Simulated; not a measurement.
# Ru8Cd4, PBE: a self-consistent calculation at fixed positions

Program: an electronic-structure code (development build), plane waves with its own PAW datasets. The cell is a known structure type with other elements put in, at an estimated volume. It was generated, and needn't be a real material.

## Input

Lengths are in Å, energies in eV and positions fractional. Keys for the starting density, mixing and convergence are left out.

```yaml
crystal:
  lattice:
    - [6.333224, 0.0, 0.0]
    - [0.0, 4.650596, 0.0]
    - [0.0, 0.0, 8.693577]
  atoms:
    - { symbol: Ru, position: [0.167, 0.25, 0.577] }
    - { symbol: Ru, position: [0.333, 0.75, 0.077] }
    - { symbol: Ru, position: [0.667, 0.25, 0.923] }
    - { symbol: Ru, position: [0.833, 0.75, 0.423] }
    - { symbol: Ru, position: [0.026, 0.25, 0.2] }
    - { symbol: Ru, position: [0.474, 0.75, 0.7] }
    - { symbol: Ru, position: [0.526, 0.25, 0.3] }
    - { symbol: Ru, position: [0.974, 0.75, 0.8] }
    - { symbol: Cd, position: [0.73, 0.25, 0.6] }
    - { symbol: Cd, position: [0.77, 0.75, 0.1] }
    - { symbol: Cd, position: [0.23, 0.25, 0.9] }
    - { symbol: Cd, position: [0.27, 0.75, 0.4] }
kpoints:
  mp_grid: { grid: [3, 4, 2], shift: [0.0, 0.0, 0.5] }
magnetization:
  spin_polarized: false
scf:
  occupations: { method: fermi_dirac }
  lower_state_search: "off"
hamiltonian:
  pseudopotentials: { kind: paw }
  xc: pbe
basis:
  ecutwfc: 420
```

## Result

- Free energy: -80030.6715 eV per cell, -6669.2226 eV per atom (its zero depends on the PAW datasets)
- Energy extrapolated to zero smearing: -80030.1838 eV per cell
- Valence electrons: 208
- k-points at the start of the run: 6
- Spin: not polarised

Electrons near each atom are the smooth valence density's integral over a sphere (radii in Å: Ru 1.40, Cd 1.40). The spheres may overlap, only waves up to 11 Å⁻¹ are summed, and the values aren't ionic charges.

| Atom | Electrons |
|---|---|
| Ru 1 | 14.64 |
| Ru 2 | 14.64 |
| Ru 3 | 14.64 |
| Ru 4 | 14.64 |
| Ru 5 | 14.55 |
| Ru 6 | 14.55 |
| Ru 7 | 14.55 |
| Ru 8 | 14.55 |
| Cd 9 | 18.80 |
| Cd 10 | 18.80 |
| Cd 11 | 18.80 |
| Cd 12 | 18.80 |

Long-wave Fourier components of the smooth valence density, as its integral over the cell times exp(-iG·r), in electrons:

| h k l | d, Å | Re | Im |
|---|---|---|---|
| 1 0 1 | 5.119 | -0.28 | 0.00 |
| 1 0 -1 | 5.119 | -0.28 | 0.00 |
| 0 0 2 | 4.347 | 8.18 | 0.00 |
| 0 1 1 | 4.101 | 14.1 | 0.00 |
| 0 1 -1 | 4.101 | -14.1 | 0.00 |
| 1 0 2 | 3.584 | 20.5 | 0.00 |
| 1 0 -2 | 3.584 | -20.5 | 0.00 |
| 1 1 1 | 3.442 | -16.1 | 0.00 |
| 1 1 -1 | 3.442 | -16.1 | 0.00 |
| 1 -1 1 | 3.442 | 16.1 | 0.00 |
| 1 -1 -1 | 3.442 | 16.1 | 0.00 |
| 2 0 0 | 3.167 | -36.1 | 0.00 |
| 2 0 1 | 2.975 | 11.5 | 0.00 |
| 2 0 -1 | 2.975 | -11.5 | 0.00 |

This state isn't known to be the ground state.
